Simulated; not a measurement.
# Br6Ti2I, PBE: a self-consistent calculation at fixed positions

Program: an electronic-structure code (development build), plane waves with its own PAW datasets. The cell is a crystal's, with a point defect. It was generated, and needn't be a real material.

## Input

Lengths are in Å, energies in eV and positions fractional. Keys for the starting density, mixing and convergence are left out.

```yaml
crystal:
  lattice:
    - [6.782899, -0.032446, -0.004535]
    - [3.358313, 5.820943, -0.001317]
    - [3.358241, 1.928556, 6.572611]
  atoms:
    - { symbol: Br, position: [0.094567, 0.918879, 0.73097] }
    - { symbol: Br, position: [0.93346, 0.073545, 0.25066] }
    - { symbol: Br, position: [0.258291, 0.404603, 0.252623] }
    - { symbol: Br, position: [0.746312, 0.555027, 0.773585] }
    - { symbol: Ti, position: [0.334516, 0.805935, 0.988419], spin: 1.0 }
    - { symbol: Ti, position: [0.645215, 0.207876, 0.012427], spin: 1.0 }
    - { symbol: Br, position: [0.572747, 0.715853, 0.255747] }
    - { symbol: Br, position: [0.407025, 0.295987, 0.757646] }
    - { symbol: I, position: [0.948208, 0.496516, 0.015852] }
kpoints:
  mp_grid: { grid: [3, 3, 3], shift: [0.0, 0.5, 0.5] }
magnetization:
  spin_polarized: true
scf:
  occupations: { method: cold, width: 0.0296 }
hamiltonian:
  pseudopotentials: { kind: paw }
  xc: pbe
total_charge: 1
basis:
  ecutwfc: 420
```

## Result

- Free energy: -29218.9813 eV per cell, -3246.5535 eV per atom (its zero depends on the PAW datasets)
- Energy extrapolated to zero smearing: -29218.9811 eV per cell
- Valence electrons: 82
- k-points at the start of the run: 14
- Spin: collinear
- Total spin moment of the cell: about 2.0 μB

Electrons near each atom are the smooth valence density's integral over a sphere (radii in Å: Br 1.40, Ti 1.40, I 1.40). The spheres may overlap, only waves up to 11 Å⁻¹ are summed, and the values aren't ionic charges. The spin moments are the program's own, from other spheres that don't overlap.

| Atom | Electrons | Spin moment, μB |
|---|---|---|
| Br 1 | 5.98 | -0.13 |
| Br 2 | 6.07 | -0.17 |
| Br 3 | 6.05 | -0.09 |
| Br 4 | 6.19 | -0.17 |
| Ti 5 | 10.49 | 1.35 |
| Ti 6 | 10.62 | 1.17 |
| Br 7 | 6.01 | -0.01 |
| Br 8 | 5.97 | -0.02 |
| I 9 | 15.09 | -0.32 |

Long-wave Fourier components of the smooth valence density, as its integral over the cell times exp(-iG·r), in electrons:

| h k l | d, Å | Re | Im |
|---|---|---|---|
| 0 0 1 | 6.574 | 35.7 | -1.58 |
| 1 0 0 | 5.650 | 1.97 | 2.30 |
| 0 1 0 | 5.597 | -10.8 | -1.51 |
| 1 1 1 | 5.593 | -1.56 | -2.72 |
| 1 0 1 | 5.050 | 3.03 | 3.39 |
| 1 1 0 | 5.032 | 2.42 | -5.47 |
| 0 1 1 | 5.023 | -10.0 | -0.51 |
| 1 0 -1 | 3.788 | 0.04 | 4.95 |
| 0 1 -1 | 3.767 | -6.89 | -1.26 |
| 1 1 2 | 3.761 | -1.19 | -2.33 |
| 2 1 1 | 3.391 | -13.8 | -7.23 |
| 1 -1 0 | 3.391 | -13.6 | -5.46 |
| 1 2 1 | 3.360 | 17.4 | 1.82 |
| 0 0 2 | 3.287 | 6.44 | -1.37 |

This state isn't known to be the ground state.
